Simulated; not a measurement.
# RbDyCs2F6, r2SCAN: a self-consistent calculation at fixed positions

Program: an electronic-structure code (development build), plane waves with its own PAW datasets. The cell is strained, with displaced atoms. It was generated, and needn't be a real material.

## Input

Lengths are in Å, energies in eV and positions fractional. Keys for the starting density, mixing and convergence are left out.

```yaml
crystal:
  lattice:
    - [0.00049, 4.90559, 4.894969]
    - [4.906, -0.002072, 4.897531]
    - [4.909977, 4.912129, -0.006049]
  atoms:
    - { symbol: Rb, position: [0.537529, 0.503312, 0.453191] }
    - { symbol: Dy, position: [0.019515, 0.980662, 0.020627] }
    - { symbol: Cs, position: [0.239279, 0.260044, 0.248701] }
    - { symbol: Cs, position: [0.740448, 0.75675, 0.743218] }
    - { symbol: F, position: [0.771788, 0.200864, 0.227842] }
    - { symbol: F, position: [0.219582, 0.76377, 0.236724] }
    - { symbol: F, position: [0.207765, 0.785196, 0.786622] }
    - { symbol: F, position: [0.772901, 0.219777, 0.767409] }
    - { symbol: F, position: [0.24586, 0.194484, 0.779566] }
    - { symbol: F, position: [0.796658, 0.745555, 0.213468] }
kpoints:
  mp_grid: { grid: [3, 3, 3], shift: [0.0, 0.0, 0.0] }
magnetization:
  spin_polarized: false
scf:
  occupations: { method: methfessel_paxton, width: 0.2323 }
hamiltonian:
  pseudopotentials: { kind: paw }
  xc: r2scan
basis:
  ecutwfc: 500
```

## Result

- Free energy: -30138.3486 eV per cell, -3013.8349 eV per atom (its zero depends on the PAW datasets)
- Energy extrapolated to zero smearing: -30138.3258 eV per cell
- Valence electrons: 89
- k-points at the start of the run: 14
- Spin: not polarised

Electrons near each atom are the smooth valence density's integral over a sphere (radii in Å: Rb 1.40, Dy 1.40, Cs 1.40, F 0.96). The spheres may overlap, only waves up to 11 Å⁻¹ are summed, and the values aren't ionic charges.

| Atom | Electrons |
|---|---|
| Rb 1 | 7.52 |
| Dy 2 | 18.03 |
| Cs 3 | 6.66 |
| Cs 4 | 6.66 |
| F 5 | 6.75 |
| F 6 | 6.76 |
| F 7 | 6.73 |
| F 8 | 6.69 |
| F 9 | 6.73 |
| F 10 | 6.73 |

Long-wave Fourier components of the smooth valence density, as its integral over the cell times exp(-iG·r), in electrons:

| h k l | d, Å | Re | Im |
|---|---|---|---|
| 0 0 1 | 5.671 | 16.3 | -4.13 |
| 0 1 0 | 5.665 | 17.1 | 2.77 |
| 1 1 1 | 5.662 | 16.5 | -1.88 |
| 1 0 0 | 5.661 | 17.0 | -0.43 |
| 1 0 1 | 4.910 | 24.2 | -5.98 |
| 0 1 1 | 4.908 | 25.2 | 5.22 |
| 1 1 0 | 4.899 | 24.7 | -0.03 |
| 1 1 2 | 3.473 | 15.1 | -1.02 |
| 0 1 -1 | 3.471 | 15.0 | -0.26 |
| 1 -1 0 | 3.470 | 15.1 | -7.18 |
| 1 0 -1 | 3.469 | 15.6 | -1.15 |
| 1 2 1 | 3.466 | 16.8 | -2.93 |
| 2 1 1 | 3.465 | 14.8 | -2.44 |
| 1 0 2 | 2.962 | 8.61 | -6.41 |

This state isn't known to be the ground state.
